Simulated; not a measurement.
# S8Au2F2, r2SCAN: a self-consistent calculation at fixed positions

Program: an electronic-structure code (development build), plane waves with its own PAW datasets. The cell is disordered. It was generated, and needn't be a real material.

## Input

Lengths are in Å, energies in eV and positions fractional. Keys for the starting density, mixing and convergence are left out.

```yaml
crystal:
  lattice:
    - [8.583404, 0.398587, -0.802003]
    - [0.913232, 6.373551, 0.732343]
    - [-0.05456, 0.432467, 6.360737]
  atoms:
    - { symbol: S, position: [0.743584, 0.524362, 0.986545] }
    - { symbol: S, position: [0.918492, 0.057323, 0.108458] }
    - { symbol: S, position: [0.333556, 0.898898, 0.951113] }
    - { symbol: S, position: [0.04444, 0.681542, 0.842647] }
    - { symbol: S, position: [0.236002, 0.887318, 0.40906] }
    - { symbol: S, position: [0.941961, 0.612907, 0.38334] }
    - { symbol: Au, position: [0.320341, 0.362439, 0.441601] }
    - { symbol: Au, position: [0.684303, 0.006332, 0.673681] }
    - { symbol: S, position: [0.030019, 0.163563, 0.66489] }
    - { symbol: S, position: [0.577757, 0.68583, 0.352157] }
    - { symbol: F, position: [0.16713, 0.268455, 0.036952] }
    - { symbol: F, position: [0.43771, 0.472537, 0.981033] }
kpoints:
  mp_grid: { grid: [2, 3, 3], shift: [0.5, 0.0, 0.0] }
magnetization:
  spin_polarized: false
scf:
  occupations: { method: fermi_dirac, width: 0.0522 }
  lower_state_search: "off"
hamiltonian:
  pseudopotentials: { kind: paw }
  xc: r2scan
basis:
  ecutwfc: 500
```

## Result

- Free energy: -35169.4402 eV per cell, -2930.7867 eV per atom (its zero depends on the PAW datasets)
- Energy extrapolated to zero smearing: -35169.3846 eV per cell
- Valence electrons: 100
- k-points at the start of the run: 9
- Spin: not polarised

Electrons near each atom are the smooth valence density's integral over a sphere (radii in Å: S 1.32, Au 1.40, F 0.96). The spheres may overlap, only waves up to 11 Å⁻¹ are summed, and the values aren't ionic charges.

| Atom | Electrons |
|---|---|
| S 1 | 4.64 |
| S 2 | 4.67 |
| S 3 | 4.59 |
| S 4 | 4.63 |
| S 5 | 4.69 |
| S 6 | 4.69 |
| Au 7 | 17.38 |
| Au 8 | 17.42 |
| S 9 | 4.69 |
| S 10 | 4.71 |
| F 11 | 6.51 |
| F 12 | 6.50 |

Long-wave Fourier components of the smooth valence density, as its integral over the cell times exp(-iG·r), in electrons:

| h k l | d, Å | Re | Im |
|---|---|---|---|
| 1 0 0 | 8.421 | -4.78 | -8.41 |
| 0 1 0 | 6.252 | 0.65 | -8.30 |
| 0 0 1 | 6.217 | -7.28 | 5.34 |
| 1 1 0 | 5.571 | -9.07 | 16.5 |
| 1 0 -1 | 5.355 | 21.2 | 2.56 |
| 0 1 1 | 4.927 | -4.50 | 20.2 |
| 1 0 1 | 4.710 | -8.55 | 1.32 |
| 1 -1 0 | 4.605 | 18.2 | 16.0 |
| 1 1 1 | 4.347 | 0.00 | -18.4 |
| 2 0 0 | 4.210 | -13.6 | 1.10 |
| 1 -1 -1 | 4.164 | 7.91 | 6.52 |
| 0 1 -1 | 4.025 | -3.30 | -13.2 |
| 1 1 -1 | 3.976 | 19.6 | -15.7 |
| 2 1 0 | 3.862 | -3.96 | -8.12 |

This state isn't known to be the ground state.
